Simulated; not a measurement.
# V2F6, r2SCAN: a self-consistent calculation at fixed positions

Program: an electronic-structure code (development build), plane waves with its own PAW datasets. The cell is a known structure type with other elements put in, at an estimated volume. It was generated, and needn't be a real material.

## Input

Lengths are in Å, energies in eV and positions fractional. Keys for the starting density, mixing and convergence are left out.

```yaml
crystal:
  lattice:
    - [0.0, 3.81479415, 3.81479415]
    - [3.81479415, 0.0, 3.81479415]
    - [3.81479415, 3.81479415, 0.0]
  atoms:
    - { symbol: V, position: [0.0, 0.0, 0.0], spin: 2.0 }
    - { symbol: V, position: [0.5, 0.5, 0.5], spin: 2.0 }
    - { symbol: F, position: [0.75, 0.25, 0.25] }
    - { symbol: F, position: [0.25, 0.75, 0.75] }
    - { symbol: F, position: [0.25, 0.75, 0.25] }
    - { symbol: F, position: [0.75, 0.25, 0.75] }
    - { symbol: F, position: [0.25, 0.25, 0.75] }
    - { symbol: F, position: [0.75, 0.75, 0.25] }
kpoints:
  mp_grid: { grid: [4, 4, 4], shift: [0.0, 0.0, 0.0] }
magnetization:
  spin_polarized: true
scf:
  occupations: { method: fermi_dirac }
hamiltonian:
  pseudopotentials: { kind: paw }
  xc: r2scan
basis:
  ecutwfc: 500
```

## Result

- Free energy: -10701.3165 eV per cell, -1337.6646 eV per atom (its zero depends on the PAW datasets)
- Energy extrapolated to zero smearing: -10701.2837 eV per cell
- Valence electrons: 68
- k-points at the start of the run: 36 (the crystal's symmetry wasn't imposed)
- Spin: collinear
- Total spin moment of the cell: about 4.0 μB

Electrons near each atom are the smooth valence density's integral over a sphere (radii in Å: V 1.40, F 0.96). The spheres may overlap, only waves up to 11 Å⁻¹ are summed, and the values aren't ionic charges. The spin moments are the program's own, from other spheres that don't overlap.

| Atom | Electrons | Spin moment, μB |
|---|---|---|
| V 1 | 13.12 | 1.52 |
| V 2 | 13.12 | 1.52 |
| F 3 | 6.81 | 0.02 |
| F 4 | 6.81 | 0.02 |
| F 5 | 6.80 | 0.01 |
| F 6 | 6.80 | 0.01 |
| F 7 | 6.80 | 0.01 |
| F 8 | 6.80 | 0.01 |

Long-wave Fourier components of the smooth valence density, as the integral over the cell of the density times exp(-iG·r), in electrons:

| h k l | d, Å | Re | Im |
|---|---|---|---|
| 0 1 1 | 3.815 | 30.8 | 0.00 |
| 1 0 1 | 3.815 | 30.8 | 0.00 |
| 1 1 0 | 3.815 | 30.8 | 0.00 |
| 1 -1 0 | 2.697 | 4.77 | 0.00 |
| 0 1 -1 | 2.697 | 4.77 | 0.00 |
| 1 0 -1 | 2.697 | 4.83 | 0.00 |
| 1 2 1 | 2.697 | 4.77 | 0.00 |
| 2 1 1 | 2.697 | 4.88 | 0.00 |
| 1 1 2 | 2.697 | 4.83 | 0.00 |
| 1 2 0 | 2.300 | -0.06 | 0.00 |
| 1 -1 1 | 2.300 | -0.06 | 0.00 |
| 1 -1 -1 | 2.300 | 0.08 | 0.00 |
| 0 2 1 | 2.300 | 0.11 | 0.00 |
| 1 1 -1 | 2.300 | -0.09 | 0.00 |

This state isn't known to be the ground state.
